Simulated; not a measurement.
# Na4Ge2As4, a composed functional: a self-consistent calculation at fixed positions

Program: an electronic-structure code (development build), plane waves with its own PAW datasets. The cell is a known structure type with other elements put in, then strained and with its atoms displaced. It was generated, and needn't be a real material.

## Input

Lengths are in Å, energies in eV and positions fractional. Keys for the starting density, mixing and convergence are left out.

```yaml
crystal:
  lattice:
    - [-0.030224, 0.031218, 6.013947]
    - [6.402325, -3.588877, 2.957757]
    - [6.465201, 3.650765, -3.02147]
  atoms:
    - { symbol: Na, position: [0.339079, 0.014054, 0.719111] }
    - { symbol: Na, position: [0.668287, 0.98394, 0.314837] }
    - { symbol: Na, position: [0.164486, 0.69749, 0.019737] }
    - { symbol: Na, position: [0.866973, 0.30039, 0.990599] }
    - { symbol: Ge, position: [0.256857, 0.493276, 0.508087] }
    - { symbol: Ge, position: [0.765638, 0.477573, 0.501424] }
    - { symbol: As, position: [0.328702, 0.776584, 0.424953] }
    - { symbol: As, position: [0.702321, 0.213059, 0.588543] }
    - { symbol: As, position: [0.172782, 0.43275, 0.748153] }
    - { symbol: As, position: [0.85111, 0.5651, 0.234293] }
kpoints:
  mp_grid: { grid: [2, 2, 2], shift: [0, 0, 0] }
magnetization:
  spin_polarized: false
scf:
  occupations: { method: fermi_dirac }
hamiltonian:
  pseudopotentials: { kind: paw }
  xc:
    exchange: pbe
    correlation: pbe
    exx: { coeff: 0.333, omega: 0.315 }
basis:
  ecutwfc: 420
```

## Result

The hybrid ran on the mesh above. Its free energy and density were then corrected to a 4×3×3 mesh, by adding the change that a PBE run showed between the two meshes.

- Free energy: -33970.5955 eV per cell, -3397.0595 eV per atom (its zero depends on the PAW datasets)
- Valence electrons: 124
- k-points at the start of the run: 8
- Spin: not polarised

Electrons near each atom are the smooth valence density's integral over a sphere (radii in Å: Na 1.40, Ge 1.40, As 1.40). The spheres may overlap, only waves up to 11 Å⁻¹ are summed, and the values aren't ionic charges.

| Atom | Electrons |
|---|---|
| Na 1 | 8.14 |
| Na 2 | 8.12 |
| Na 3 | 8.11 |
| Na 4 | 8.12 |
| Ge 5 | 13.51 |
| Ge 6 | 13.40 |
| As 7 | 14.13 |
| As 8 | 14.29 |
| As 9 | 14.45 |
| As 10 | 14.25 |

Long-wave Fourier components of the smooth valence density, as its integral over the cell times exp(-iG·r), in electrons:

| h k l | d, Å | Re | Im |
|---|---|---|---|
| 0 1 1 | 6.433 | 36.6 | 2.50 |
| 0 0 1 | 6.355 | -36.4 | 1.80 |
| 0 1 0 | 6.304 | -33.6 | -2.20 |
| 1 0 -1 | 5.469 | -1.95 | 0.18 |
| 1 1 0 | 5.427 | 0.22 | -0.63 |
| 1 0 0 | 4.657 | 5.56 | -0.79 |
| 1 1 -1 | 4.611 | 0.40 | -2.63 |
| 1 -1 -1 | 3.775 | 18.4 | -4.82 |
| 1 0 -2 | 3.772 | -11.9 | 5.03 |
| 1 1 1 | 3.769 | -15.0 | -0.19 |
| 1 2 0 | 3.724 | 14.4 | -0.83 |
| 0 1 2 | 3.709 | -30.4 | 5.40 |
| 0 2 1 | 3.679 | -27.7 | -3.40 |
| 0 1 -1 | 3.635 | -14.9 | 1.11 |

This state isn't known to be the ground state.
